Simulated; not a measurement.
# Tm2Sn2Al, PBE: a self-consistent calculation at fixed positions

Program: an electronic-structure code (development build), plane waves with its own PAW datasets. The cell is a known structure type with other elements put in, then strained and with its atoms displaced. It was generated, and needn't be a real material.

## Input

Lengths are in Å, energies in eV and positions fractional. Keys for the starting density, mixing and convergence are left out.

```yaml
crystal:
  lattice:
    - [0.0451, -0.10527, 4.158885]
    - [4.646188, -3.157507, 2.203088]
    - [4.597295, 3.151918, -2.107387]
  atoms:
    - { symbol: Tm, position: [0.532627, 0.701362, 0.72732] }
    - { symbol: Tm, position: [0.554678, 0.235414, 0.315408] }
    - { symbol: Sn, position: [0.838656, 0.659421, 0.335465] }
    - { symbol: Sn, position: [0.180174, 0.303459, 0.69667] }
    - { symbol: Al, position: [0.05197, 0.005749, 0.998241] }
kpoints:
  mp_grid: { grid: [5, 4, 4], shift: [0.5, 0.5, 0.5] }
magnetization:
  spin_polarized: false
scf:
  occupations: { method: fermi_dirac }
  lower_state_search: "off"
hamiltonian:
  pseudopotentials: { kind: paw }
  xc: pbe
basis:
  ecutwfc: 420
```

## Result

- Free energy: -38408.3562 eV per cell, -7681.6712 eV per atom (its zero depends on the PAW datasets)
- Energy extrapolated to zero smearing: -38407.9772 eV per cell
- Valence electrons: 77
- k-points at the start of the run: 40
- Spin: not polarised

Electrons near each atom are the smooth valence density's integral over a sphere (radii in Å: Tm 1.40, Sn 1.40, Al 1.40). The spheres may overlap, only waves up to 11 Å⁻¹ are summed, and the values aren't ionic charges.

| Atom | Electrons |
|---|---|
| Tm 1 | 20.92 |
| Tm 2 | 20.91 |
| Sn 3 | 12.79 |
| Sn 4 | 12.84 |
| Al 5 | 2.00 |

Long-wave Fourier components of the smooth valence density, as its integral over the cell times exp(-iG·r), in electrons:

| h k l | d, Å | Re | Im |
|---|---|---|---|
| 0 1 0 | 5.149 | -12.2 | -2.05 |
| 0 0 1 | 5.147 | -18.5 | 2.43 |
| 0 1 1 | 4.621 | -12.1 | -1.99 |
| 1 1 0 | 3.820 | -12.3 | -2.01 |
| 1 0 -1 | 3.760 | -11.1 | -2.20 |
| 1 1 -1 | 3.533 | -26.3 | -1.24 |
| 1 0 0 | 3.374 | -22.9 | 8.31 |
| 0 1 -1 | 3.099 | 20.1 | 8.02 |
| 1 2 0 | 2.832 | 35.4 | 4.52 |
| 1 0 -2 | 2.782 | 32.4 | 0.54 |
| 0 2 1 | 2.759 | 7.13 | 2.76 |
| 0 1 2 | 2.758 | 12.4 | -0.76 |
| 1 1 1 | 2.747 | 33.5 | -6.00 |
| 1 -1 -1 | 2.703 | 34.0 | -9.96 |

This state isn't known to be the ground state.
